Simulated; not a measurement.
# Cr2F10Lu2, PBE: a self-consistent calculation at fixed positions

Program: an electronic-structure code (development build), plane waves with its own PAW datasets. The cell is a known structure type with other elements put in, then strained and with its atoms displaced. It was generated, and needn't be a real material.

## Input

Lengths are in Å, energies in eV and positions fractional. Keys for the starting density, mixing and convergence are left out.

```yaml
crystal:
  lattice:
    - [4.384033, 3.157457, 0.031967]
    - [4.427756, -3.218291, 0.010389]
    - [3.18215, -0.044791, -6.389846]
  atoms:
    - { symbol: Cr, position: [0.006637, 0.0028, 0.997551] }
    - { symbol: Cr, position: [0.998848, 0.000415, 0.502412] }
    - { symbol: F, position: [0.767128, 0.799056, 0.109937] }
    - { symbol: F, position: [0.199155, 0.249693, 0.383715] }
    - { symbol: F, position: [0.273135, 0.194769, 0.87462] }
    - { symbol: F, position: [0.780144, 0.757063, 0.619261] }
    - { symbol: Lu, position: [0.542162, 0.455171, 0.756782] }
    - { symbol: Lu, position: [0.465279, 0.538288, 0.245788] }
    - { symbol: F, position: [0.711262, 0.308455, 0.023731] }
    - { symbol: F, position: [0.715154, 0.280124, 0.459862] }
    - { symbol: F, position: [0.280032, 0.707496, 0.964436] }
    - { symbol: F, position: [0.301518, 0.711072, 0.534627] }
    - { symbol: F, position: [0.92408, 0.076043, 0.741731] }
    - { symbol: F, position: [0.064151, 0.934831, 0.252005] }
kpoints:
  mp_grid: { grid: [4, 4, 3], shift: [0.0, 0.5, 0.5] }
magnetization:
  spin_polarized: false
scf:
  occupations: { method: fermi_dirac }
  lower_state_search: "off"
hamiltonian:
  pseudopotentials: { kind: paw }
  xc: pbe
basis:
  ecutwfc: 420
```

## Result

- Free energy: -44313.6533 eV per cell, -3165.2609 eV per atom (its zero depends on the PAW datasets)
- Energy extrapolated to zero smearing: -44313.3934 eV per cell
- Valence electrons: 148
- k-points at the start of the run: 24
- Spin: not polarised

Electrons near each atom are the smooth valence density's integral over a sphere (radii in Å: Cr 1.40, F 0.96, Lu 1.40). The spheres may overlap, only waves up to 11 Å⁻¹ are summed, and the values aren't ionic charges.

| Atom | Electrons |
|---|---|
| Cr 1 | 15.41 |
| Cr 2 | 15.65 |
| F 3 | 6.80 |
| F 4 | 6.79 |
| F 5 | 6.80 |
| F 6 | 6.79 |
| Lu 7 | 23.01 |
| Lu 8 | 22.89 |
| F 9 | 6.80 |
| F 10 | 6.81 |
| F 11 | 6.80 |
| F 12 | 6.78 |
| F 13 | 6.84 |
| F 14 | 6.83 |

Long-wave Fourier components of the smooth valence density, as its integral over the cell times exp(-iG·r), in electrons:

| h k l | d, Å | Re | Im |
|---|---|---|---|
| 0 0 1 | 6.405 | 1.22 | 1.22 |
| 0 1 0 | 4.985 | -7.82 | -1.26 |
| 1 0 0 | 4.941 | -8.88 | 1.33 |
| 0 1 1 | 4.621 | 10.3 | 1.30 |
| 1 0 1 | 4.552 | -13.4 | -1.70 |
| 1 1 1 | 4.323 | 0.59 | 0.48 |
| 1 1 0 | 3.953 | 73.7 | -0.51 |
| 0 1 -1 | 3.484 | -9.54 | -0.26 |
| 1 0 -1 | 3.483 | 5.63 | 1.02 |
| 1 1 2 | 3.301 | -2.88 | 0.33 |
| 0 0 2 | 3.203 | -4.60 | 1.35 |
| 1 -1 0 | 3.188 | 59.7 | -1.56 |
| 0 1 2 | 3.128 | 61.1 | 0.74 |
| 1 0 2 | 3.096 | 59.0 | -1.92 |

This state isn't known to be the ground state.
